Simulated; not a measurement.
# Ti4Re2Si4, revPBE: a self-consistent calculation at fixed positions

Program: an electronic-structure code (development build), plane waves with its own PAW datasets. The cell is a known structure type with other elements put in, at an estimated volume. It was generated, and needn't be a real material.

## Input

Lengths are in Å, energies in eV and positions fractional. Keys for the starting density, mixing and convergence are left out.

```yaml
crystal:
  lattice:
    - [6.560436, 0.0, 0.0]
    - [0.0, 6.560436, 0.0]
    - [0.0, 0.0, 3.547173]
  atoms:
    - { symbol: Ti, position: [0.18, 0.68, 0.5] }
    - { symbol: Ti, position: [0.32, 0.18, 0.5] }
    - { symbol: Ti, position: [0.82, 0.32, 0.5] }
    - { symbol: Ti, position: [0.68, 0.82, 0.5] }
    - { symbol: Re, position: [0.0, 0.0, 0.0] }
    - { symbol: Re, position: [0.5, 0.5, 0.0] }
    - { symbol: Si, position: [0.389, 0.889, 0.0] }
    - { symbol: Si, position: [0.111, 0.389, 0.0] }
    - { symbol: Si, position: [0.611, 0.111, 0.0] }
    - { symbol: Si, position: [0.889, 0.611, 0.0] }
kpoints:
  mp_grid: { grid: [3, 3, 5], shift: [0.0, 0.0, 0.0] }
magnetization:
  spin_polarized: false
scf:
  occupations: { method: tetrahedron }
  lower_state_search: "off"
hamiltonian:
  pseudopotentials: { kind: paw }
  xc: revpbe
basis:
  ecutwfc: 420
```

## Result

- Free energy: -34323.0506 eV per cell, -3432.3051 eV per atom (its zero depends on the PAW datasets)
- Valence electrons: 94
- k-points at the start of the run: 9
- Spin: not polarised

Electrons near each atom are the smooth valence density's integral over a sphere (radii in Å: Ti 1.40, Re 1.40, Si 1.40). The spheres may overlap, only waves up to 11 Å⁻¹ are summed, and the values aren't ionic charges.

| Atom | Electrons |
|---|---|
| Ti 1 | 10.99 |
| Ti 2 | 10.99 |
| Ti 3 | 10.99 |
| Ti 4 | 10.99 |
| Re 5 | 13.50 |
| Re 6 | 13.50 |
| Si 7 | 4.02 |
| Si 8 | 4.02 |
| Si 9 | 4.02 |
| Si 10 | 4.02 |

Long-wave Fourier components of the smooth valence density, as its integral over the cell times exp(-iG·r), in electrons:

| h k l | d, Å | Re | Im |
|---|---|---|---|
| 1 1 0 | 4.639 | 10.5 | 0.00 |
| 1 -1 0 | 4.639 | 10.5 | 0.00 |
| 0 0 1 | 3.547 | -7.23 | 0.00 |
| 0 2 0 | 3.280 | -0.84 | 0.00 |
| 2 0 0 | 3.280 | -0.84 | 0.00 |
| 1 2 0 | 2.934 | -17.4 | 0.00 |
| 1 -2 0 | 2.934 | 17.4 | 0.00 |
| 2 1 0 | 2.934 | 17.4 | 0.00 |
| 2 -1 0 | 2.934 | -17.4 | 0.00 |
| 1 1 1 | 2.818 | 18.0 | 0.00 |
| 1 1 -1 | 2.818 | 18.0 | 0.00 |
| 1 -1 1 | 2.818 | 18.0 | 0.00 |
| 1 -1 -1 | 2.818 | 18.0 | 0.00 |
| 0 2 1 | 2.408 | 27.8 | 0.00 |

This state isn't known to be the ground state.
